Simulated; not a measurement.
# Ni3Sn4, PBEsol: a self-consistent calculation at fixed positions

Program: an electronic-structure code (development build), plane waves with its own PAW datasets. The cell matches entry 1538792 of the Crystallography Open Database, at 0.981 times its volume per atom.

## Input

Lengths are in Å, energies in eV and positions fractional. Keys for the starting density, mixing and convergence are left out.

```yaml
crystal:
  lattice:
    - [6.07305224, 2.01772602, 0.0]
    - [6.07305224, -2.01772602, 0.0]
    - [1.22773734, 0.0, -5.00601751]
  atoms:
    - { symbol: Ni, position: [0.22, 0.22, 0.65] }
    - { symbol: Ni, position: [0.78, 0.78, 0.35] }
    - { symbol: Sn, position: [0.18, 0.18, 0.2] }
    - { symbol: Sn, position: [0.82, 0.82, 0.8] }
    - { symbol: Ni, position: [0.0, 0.0, 0.0] }
    - { symbol: Sn, position: [0.428, 0.428, 0.325] }
    - { symbol: Sn, position: [0.572, 0.572, 0.675] }
kpoints:
  mp_grid: { grid: [5, 5, 4], shift: [0.5, 0.5, 0.5] }
magnetization:
  spin_polarized: false
scf:
  occupations: { method: gaussian, width: 0.0114 }
  lower_state_search: "off"
hamiltonian:
  pseudopotentials: { kind: paw }
  xc: pbesol
basis:
  ecutwfc: 420
```

## Result

- Free energy: -41215.6138 eV per cell, -5887.9448 eV per atom (its zero depends on the PAW datasets)
- Energy extrapolated to zero smearing: -41215.6134 eV per cell
- Valence electrons: 110
- k-points at the start of the run: 30
- Spin: not polarised

Electrons near each atom are the smooth valence density's integral over a sphere (radii in Å: Ni 1.38, Sn 1.40). The spheres may overlap, only waves up to 11 Å⁻¹ are summed, and the values aren't ionic charges.

| Atom | Electrons |
|---|---|
| Ni 1 | 17.98 |
| Ni 2 | 17.98 |
| Sn 3 | 12.45 |
| Sn 4 | 12.45 |
| Ni 5 | 17.69 |
| Sn 6 | 12.41 |
| Sn 7 | 12.41 |

Long-wave Fourier components of the smooth valence density, as its integral over the cell times exp(-iG·r), in electrons:

| h k l | d, Å | Re | Im |
|---|---|---|---|
| 1 1 0 | 5.898 | -14.7 | 0.00 |
| 0 0 1 | 5.006 | -6.07 | 0.00 |
| 1 1 1 | 4.364 | 31.3 | 0.00 |
| 0 1 0 | 3.818 | 11.5 | 0.00 |
| 1 0 0 | 3.818 | 11.5 | 0.00 |
| 1 1 -1 | 3.434 | 13.6 | 0.00 |
| 0 1 1 | 3.155 | 21.1 | 0.00 |
| 1 0 1 | 3.155 | 21.1 | 0.00 |
| 2 2 0 | 2.949 | 26.5 | 0.00 |
| 0 1 -1 | 2.929 | 17.6 | 0.00 |
| 1 0 -1 | 2.929 | 17.6 | 0.00 |
| 2 2 1 | 2.856 | 15.9 | 0.00 |
| 1 2 0 | 2.816 | -19.1 | 0.00 |
| 2 1 0 | 2.816 | -19.1 | 0.00 |

This state isn't known to be the ground state.
